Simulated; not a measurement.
# P2Al6, PBE: a self-consistent calculation at fixed positions

Program: an electronic-structure code (development build), plane waves with its own PAW datasets. The cell is a known structure type with other elements put in, at an estimated volume. It was generated, and needn't be a real material.

## Input

Lengths are in Å, energies in eV and positions fractional. Keys for the starting density, mixing and convergence are left out.

```yaml
crystal:
  lattice:
    - [4.492896, 0.0, 0.0]
    - [-2.246448, 3.890965, 0.0]
    - [0.0, 0.0, 7.936547]
  atoms:
    - { symbol: P, position: [0.3333, 0.6667, 0.25] }
    - { symbol: P, position: [0.6666, 0.3333, 0.75] }
    - { symbol: Al, position: [0.0, 0.0, 0.25] }
    - { symbol: Al, position: [0.0, 0.0, 0.75] }
    - { symbol: Al, position: [0.3333, 0.6667, 0.583] }
    - { symbol: Al, position: [0.6666, 0.3333, 0.083] }
    - { symbol: Al, position: [0.3333, 0.6667, 0.917] }
    - { symbol: Al, position: [0.6667, 0.3334, 0.417] }
kpoints:
  mp_grid: { grid: [5, 5, 3], shift: [0.0, 0.0, 0.5] }
magnetization:
  spin_polarized: false
scf:
  occupations: { method: gaussian, width: 0.035 }
  lower_state_search: "off"
hamiltonian:
  pseudopotentials: { kind: paw }
  xc: pbe
basis:
  ecutwfc: 420
```

## Result

- Free energy: -4734.6156 eV per cell, -591.8269 eV per atom (its zero depends on the PAW datasets)
- Energy extrapolated to zero smearing: -4734.6141 eV per cell
- Valence electrons: 28
- k-points at the start of the run: 38
- Spin: not polarised

Electrons near each atom are the smooth valence density's integral over a sphere (radii in Å: P 1.39, Al 1.40). The spheres may overlap, only waves up to 11 Å⁻¹ are summed, and the values aren't ionic charges.

| Atom | Electrons |
|---|---|
| P 1 | 4.53 |
| P 2 | 4.53 |
| Al 3 | 2.06 |
| Al 4 | 2.06 |
| Al 5 | 2.04 |
| Al 6 | 2.04 |
| Al 7 | 2.04 |
| Al 8 | 2.04 |

Long-wave Fourier components of the smooth valence density, as its integral over the cell times exp(-iG·r), in electrons:

| h k l | d, Å | Re | Im |
|---|---|---|---|
| 0 0 2 | 3.968 | -5.60 | 0.00 |
| 0 1 0 | 3.891 | -2.72 | 0.00 |
| 1 0 0 | 3.891 | -2.72 | 0.00 |
| 1 -1 0 | 3.891 | -2.72 | 0.00 |
| 0 1 1 | 3.494 | 2.57 | 0.00 |
| 0 1 -1 | 3.494 | -2.57 | 0.00 |
| 1 0 1 | 3.494 | -2.57 | 0.00 |
| 1 0 -1 | 3.494 | 2.57 | 0.00 |
| 1 -1 1 | 3.494 | 2.57 | 0.00 |
| 1 -1 -1 | 3.494 | -2.57 | 0.00 |
| 0 1 2 | 2.778 | 0.57 | 0.00 |
| 0 1 -2 | 2.778 | 0.57 | 0.00 |
| 1 0 2 | 2.778 | 0.57 | 0.00 |
| 1 0 -2 | 2.778 | 0.57 | 0.00 |

This state isn't known to be the ground state.
